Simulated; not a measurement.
# LuNi5, a composed functional: a self-consistent calculation at fixed positions

Program: an electronic-structure code (development build), plane waves with its own PAW datasets. The cell is strained, with displaced atoms. It was generated, and needn't be a real material.

## Input

Lengths are in Å, energies in eV and positions fractional. Keys for the starting density, mixing and convergence are left out.

```yaml
crystal:
  lattice:
    - [4.939394, -0.010729, -0.003892]
    - [-2.478989, 4.304977, 0.010709]
    - [-0.003195, 0.008308, 4.065841]
  atoms:
    - { symbol: Lu, position: [0.987763, 0.978705, 0.989373] }
    - { symbol: Ni, position: [0.500932, 0.975709, 0.495133] }
    - { symbol: Ni, position: [0.506014, 0.524332, 0.50662] }
    - { symbol: Ni, position: [0.002445, 0.491688, 0.510915] }
    - { symbol: Ni, position: [0.317418, 0.662019, 0.016111] }
    - { symbol: Ni, position: [0.667923, 0.354498, 0.964776] }
kpoints:
  mp_grid: { grid: [4, 4, 5], shift: [0.0, 0.0, 0.0] }
magnetization:
  spin_polarized: false
scf:
  occupations: { method: fermi_dirac }
  lower_state_search: "off"
hamiltonian:
  pseudopotentials: { kind: paw }
  xc: { exchange: b88, correlation: none }
basis:
  ecutwfc: 420
```

## Result

- Free energy: -43711.1812 eV per cell, -7285.1969 eV per atom (its zero depends on the PAW datasets)
- Energy extrapolated to zero smearing: -43711.0301 eV per cell
- Valence electrons: 115
- k-points at the start of the run: 42
- Spin: not polarised

Electrons near each atom are the smooth valence density's integral over a sphere (radii in Å: Lu 1.40, Ni 1.38). The spheres may overlap, only waves up to 11 Å⁻¹ are summed, and the values aren't ionic charges.

| Atom | Electrons |
|---|---|
| Lu 1 | 22.82 |
| Ni 2 | 17.81 |
| Ni 3 | 17.86 |
| Ni 4 | 17.84 |
| Ni 5 | 17.82 |
| Ni 6 | 17.75 |

Long-wave Fourier components of the smooth valence density, as its integral over the cell times exp(-iG·r), in electrons:

| h k l | d, Å | Re | Im |
|---|---|---|---|
| 0 1 0 | 4.300 | -13.1 | 7.57 |
| 1 -1 0 | 4.291 | -9.97 | 2.68 |
| 1 0 0 | 4.275 | -9.42 | 1.36 |
| 0 0 1 | 4.066 | 4.16 | 4.37 |
| 0 1 1 | 2.960 | 18.6 | -2.01 |
| 1 -1 -1 | 2.956 | 13.8 | -7.39 |
| 0 1 -1 | 2.948 | 11.7 | 1.73 |
| 1 0 1 | 2.947 | 14.4 | 1.14 |
| 1 -1 1 | 2.946 | 21.5 | -5.79 |
| 1 0 -1 | 2.945 | 22.3 | -0.87 |
| 1 -2 0 | 2.484 | 27.5 | -0.16 |
| 1 1 0 | 2.474 | 26.6 | -1.56 |
| 2 -1 0 | 2.470 | 26.8 | 1.88 |
| 0 2 0 | 2.150 | 37.2 | 5.52 |

This state isn't known to be the ground state.
